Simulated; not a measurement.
# Ba2Te2, PBE: a self-consistent calculation at fixed positions

Program: an electronic-structure code (development build), plane waves with its own PAW datasets. The cell is strained, with displaced atoms. It was generated, and needn't be a real material.

## Input

Lengths are in Å, energies in eV and positions fractional. Keys for the starting density, mixing and convergence are left out.

```yaml
crystal:
  lattice:
    - [-3.482892, -0.034651, 3.346469]
    - [3.450565, 0.045069, 3.314143]
    - [0.079719, 7.079574, 0.010418]
  atoms:
    - { symbol: Ba, position: [0.05513, 0.065521, 0.05236] }
    - { symbol: Ba, position: [0.448046, 0.463419, 0.451456] }
    - { symbol: Te, position: [0.966473, 0.989114, 0.507992] }
    - { symbol: Te, position: [0.501273, 0.470379, 0.982564] }
kpoints:
  mp_grid: { grid: [4, 4, 3], shift: [0.0, 0.5, 0.0] }
magnetization:
  spin_polarized: false
scf:
  occupations: { method: fermi_dirac }
  lower_state_search: "off"
hamiltonian:
  pseudopotentials: { kind: paw }
  xc: pbe
basis:
  ecutwfc: 420
```

## Result

- Free energy: -25864.9321 eV per cell, -6466.2330 eV per atom (its zero depends on the PAW datasets)
- Energy extrapolated to zero smearing: -25864.9321 eV per cell
- Valence electrons: 52
- k-points at the start of the run: 24
- Spin: not polarised

Electrons near each atom are the smooth valence density's integral over a sphere (radii in Å: Ba 1.40, Te 1.40). The spheres may overlap, only waves up to 11 Å⁻¹ are summed, and the values aren't ionic charges.

| Atom | Electrons |
|---|---|
| Ba 1 | 7.44 |
| Ba 2 | 7.38 |
| Te 3 | 14.23 |
| Te 4 | 14.28 |

Long-wave Fourier components of the smooth valence density, as its integral over the cell times exp(-iG·r), in electrons:

| h k l | d, Å | Re | Im |
|---|---|---|---|
| 0 0 1 | 7.078 | -0.11 | -2.60 |
| 1 0 0 | 4.826 | -0.31 | -1.30 |
| 0 1 0 | 4.780 | -0.14 | -5.39 |
| 1 0 -1 | 4.013 | -12.6 | -1.63 |
| 0 1 1 | 3.995 | -14.6 | -4.50 |
| 1 0 1 | 3.962 | -14.9 | -3.23 |
| 0 1 -1 | 3.929 | -12.9 | -3.06 |
| 0 0 2 | 3.539 | 28.5 | 1.09 |
| 1 -1 0 | 3.466 | 29.7 | 0.15 |
| 1 1 0 | 3.330 | 26.4 | 4.06 |
| 1 -1 -1 | 3.141 | -0.44 | -2.52 |
| 1 -1 1 | 3.085 | 0.20 | -4.18 |
| 1 1 1 | 3.017 | -0.78 | -5.17 |
| 1 1 -1 | 3.010 | 0.23 | -4.47 |

This state isn't known to be the ground state.
